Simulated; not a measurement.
# SO4Zn, r2SCAN: a self-consistent calculation at fixed positions

Program: an electronic-structure code (development build), plane waves with its own PAW datasets. The cell matches entry 1539120 of the Crystallography Open Database, at 1.016 times its volume per atom.

## Input

Lengths are in Å, energies in eV and positions fractional. Keys for the starting density, mixing and convergence are left out.

```yaml
crystal:
  lattice:
    - [0.0, 3.606785, 3.606785]
    - [3.606785, 0.0, 3.606785]
    - [3.606785, 3.606785, 0.0]
  atoms:
    - { symbol: S, position: [0.0, 0.0, 0.0] }
    - { symbol: O, position: [0.88, 0.88, 0.88] }
    - { symbol: O, position: [0.88, 0.88, 0.36] }
    - { symbol: O, position: [0.36, 0.88, 0.88] }
    - { symbol: O, position: [0.88, 0.36, 0.88] }
    - { symbol: Zn, position: [0.75, 0.75, 0.75] }
kpoints:
  mp_grid: { grid: [4, 4, 4], shift: [0.0, 0.0, 0.0] }
magnetization:
  spin_polarized: false
scf:
  occupations: { method: cold, width: 0.0112 }
  lower_state_search: "off"
hamiltonian:
  pseudopotentials: { kind: paw }
  xc: r2scan
basis:
  ecutwfc: 500
```

## Result

- Free energy: -6500.2913 eV per cell, -1083.3819 eV per atom (its zero depends on the PAW datasets)
- Energy extrapolated to zero smearing: -6500.2913 eV per cell
- Valence electrons: 42
- k-points at the start of the run: 8
- Spin: not polarised

Electrons near each atom are the smooth valence density's integral over a sphere (radii in Å: S 1.32, O 0.95, Zn 1.40). The spheres may overlap, only waves up to 11 Å⁻¹ are summed, and the values aren't ionic charges.

| Atom | Electrons |
|---|---|
| S 1 | 9.71 |
| O 2 | 6.13 |
| O 3 | 6.13 |
| O 4 | 6.13 |
| O 5 | 6.13 |
| Zn 6 | 15.28 |

Long-wave Fourier components of the smooth valence density, as the integral over the cell of the density times exp(-iG·r), in electrons:

| h k l | d, Å | Re | Im |
|---|---|---|---|
| 0 0 1 | 4.165 | 11.5 | 16.3 |
| 0 1 0 | 4.165 | 11.5 | 16.3 |
| 1 0 0 | 4.165 | 11.5 | 16.3 |
| 1 1 1 | 4.165 | 11.5 | -16.3 |
| 0 1 1 | 3.607 | -4.96 | 0.00 |
| 1 0 1 | 3.607 | -4.96 | 0.00 |
| 1 1 0 | 3.607 | -4.96 | 0.00 |
| 0 1 -1 | 2.550 | 9.21 | 0.00 |
| 1 0 -1 | 2.550 | 9.21 | 0.00 |
| 1 1 2 | 2.550 | 9.21 | 0.00 |
| 1 2 1 | 2.550 | 9.21 | 0.00 |
| 1 -1 0 | 2.550 | 9.21 | 0.00 |
| 2 1 1 | 2.550 | 9.21 | 0.00 |
| 0 1 2 | 2.175 | -3.64 | -1.92 |

This state isn't known to be the ground state.
